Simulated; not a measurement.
# ClI3Cu3, PBE with spin-orbit coupling: a self-consistent calculation at fixed positions

Program: an electronic-structure code (development build), plane waves with its own PAW datasets. The cell is a crystal's, with a point defect. It was generated, and needn't be a real material.

## Input

Lengths are in Å, energies in eV and positions fractional. Keys for the starting density, mixing and convergence are left out.

```yaml
crystal:
  lattice:
    - [-0.036349, 5.997774, 0.228158]
    - [5.806898, -0.036349, 0.055266]
    - [2.829741, 2.751449, -5.917144]
  atoms:
    - { symbol: Cl, position: [0.401223, 0.40281, 0.741236] }
    - { symbol: I, position: [0.604465, 0.144672, 0.25004] }
    - { symbol: I, position: [0.87142, 0.856477, 0.740158] }
    - { symbol: I, position: [0.15649, 0.606274, 0.263093] }
    - { symbol: Cu, position: [0.75762, 0.261745, 0.502231], spin: 1, spin_axis: [0.39784, 0.38684, -0.83191] }
    - { symbol: Cu, position: [0.244122, 0.748598, 0.506919], spin: 1, spin_axis: [0.39784, 0.38684, -0.83191] }
    - { symbol: Cu, position: [0.005617, 0.990574, 0.005699], spin: 1, spin_axis: [0.39784, 0.38684, -0.83191] }
kpoints:
  mp_grid: { grid: [3, 4, 3], shift: [0.5, 0.0, 0.0] }
magnetization:
  noncollinear: true
  spin_orbit: true
scf:
  occupations: { method: fermi_dirac }
hamiltonian:
  pseudopotentials: { kind: paw_fr }
  xc: pbe
basis:
  ecutwfc: 420
```

## Result

- Free energy: -43505.2672 eV per cell, -6215.0382 eV per atom (its zero depends on the PAW datasets)
- Energy extrapolated to zero smearing: -43505.1821 eV per cell
- Valence electrons: 115
- k-points at the start of the run: 36
- Spin: spinor wavefunctions, with every site's spin moment under 0.01 μB

Electrons near each atom are the smooth valence density's integral over a sphere (radii in Å: Cl 1.28, I 1.40, Cu 1.40). The spheres may overlap, only waves up to 11 Å⁻¹ are summed, and the values aren't ionic charges.

| Atom | Electrons |
|---|---|
| Cl 1 | 6.15 |
| I 2 | 15.10 |
| I 3 | 15.15 |
| I 4 | 15.16 |
| Cu 5 | 18.35 |
| Cu 6 | 18.54 |
| Cu 7 | 18.14 |

Long-wave Fourier components of the smooth valence density, as its integral over the cell times exp(-iG·r), in electrons:

| h k l | d, Å | Re | Im |
|---|---|---|---|
| 0 0 1 | 6.045 | -20.0 | -8.32 |
| 1 0 0 | 5.533 | 20.5 | 3.19 |
| 0 1 0 | 5.274 | 17.4 | 6.46 |
| 1 0 1 | 5.208 | 5.28 | 7.74 |
| 0 1 1 | 5.194 | 8.50 | 5.52 |
| 1 -1 0 | 4.195 | -23.1 | -2.81 |
| 1 1 1 | 4.139 | -8.09 | -1.10 |
| 1 1 0 | 3.526 | 47.1 | 37.4 |
| 1 -1 -1 | 3.512 | 44.6 | -36.9 |
| 1 0 -1 | 3.467 | 20.9 | -6.68 |
| 1 -1 1 | 3.385 | 47.3 | 34.1 |
| 0 1 -1 | 3.341 | 25.4 | -4.85 |
| 1 1 2 | 3.314 | 44.6 | -39.5 |
| 0 1 2 | 3.281 | 12.6 | -6.30 |

This state isn't known to be the ground state.
